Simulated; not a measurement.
# Pd4Sb4Te4, PBE: a self-consistent calculation at fixed positions

Program: an electronic-structure code (development build), plane waves with its own PAW datasets. The cell is disordered. It was generated, and needn't be a real material.

## Input

Lengths are in Å, energies in eV and positions fractional. Keys for the starting density, mixing and convergence are left out.

```yaml
crystal:
  lattice:
    - [8.135371, -0.208361, 0.681771]
    - [0.43307, 6.436151, -0.335133]
    - [0.976182, -0.181762, 6.008003]
  atoms:
    - { symbol: Pd, position: [0.604441, 0.308569, 0.77871] }
    - { symbol: Pd, position: [0.304382, 0.360034, 0.176124] }
    - { symbol: Pd, position: [0.337799, 0.644752, 0.777041] }
    - { symbol: Pd, position: [0.893363, 0.341169, 0.00237] }
    - { symbol: Sb, position: [0.689708, 0.60141, 0.412822] }
    - { symbol: Sb, position: [0.253435, 0.199795, 0.717466] }
    - { symbol: Sb, position: [0.020657, 0.745421, 0.146615] }
    - { symbol: Sb, position: [0.961629, 0.926839, 0.728712] }
    - { symbol: Te, position: [0.726712, 0.050834, 0.338429] }
    - { symbol: Te, position: [0.591522, 0.885216, 0.952508] }
    - { symbol: Te, position: [0.305883, 0.844608, 0.358939] }
    - { symbol: Te, position: [0.968277, 0.32554, 0.496287] }
kpoints:
  mp_grid: { grid: [3, 3, 3], shift: [0.0, 0.5, 0.0] }
magnetization:
  spin_polarized: false
scf:
  occupations: { method: fermi_dirac }
  lower_state_search: "off"
hamiltonian:
  pseudopotentials: { kind: paw }
  xc: pbe
basis:
  ecutwfc: 420
```

## Result

- Free energy: -81746.5598 eV per cell, -6812.2133 eV per atom (its zero depends on the PAW datasets)
- Energy extrapolated to zero smearing: -81746.4324 eV per cell
- Valence electrons: 196
- k-points at the start of the run: 14
- Spin: not polarised

Electrons near each atom are the smooth valence density's integral over a sphere (radii in Å: Pd 1.40, Sb 1.40, Te 1.40). The spheres may overlap, only waves up to 11 Å⁻¹ are summed, and the values aren't ionic charges.

| Atom | Electrons |
|---|---|
| Pd 1 | 17.06 |
| Pd 2 | 16.96 |
| Pd 3 | 17.05 |
| Pd 4 | 17.09 |
| Sb 5 | 12.96 |
| Sb 6 | 12.93 |
| Sb 7 | 13.00 |
| Sb 8 | 13.01 |
| Te 9 | 14.04 |
| Te 10 | 14.00 |
| Te 11 | 14.00 |
| Te 12 | 14.03 |

Long-wave Fourier components of the smooth valence density, as its integral over the cell times exp(-iG·r), in electrons:

| h k l | d, Å | Re | Im |
|---|---|---|---|
| 1 0 0 | 7.910 | 1.71 | 2.57 |
| 0 1 0 | 6.433 | -5.07 | -10.4 |
| 0 0 1 | 5.888 | 4.95 | 6.85 |
| 1 0 1 | 5.403 | 0.43 | -10.8 |
| 1 1 0 | 5.133 | 11.3 | 0.17 |
| 1 -1 0 | 4.860 | -8.03 | 15.6 |
| 0 1 -1 | 4.532 | -17.2 | -1.84 |
| 1 0 -1 | 4.248 | -6.55 | 8.50 |
| 1 -1 1 | 4.214 | -4.77 | 13.2 |
| 0 1 1 | 4.177 | 6.37 | -0.47 |
| 1 1 1 | 4.064 | -2.69 | 38.0 |
| 2 0 0 | 3.955 | -13.4 | 14.6 |
| 2 0 1 | 3.736 | 20.0 | 21.9 |
| 1 1 -1 | 3.700 | -9.70 | -2.97 |

This state isn't known to be the ground state.
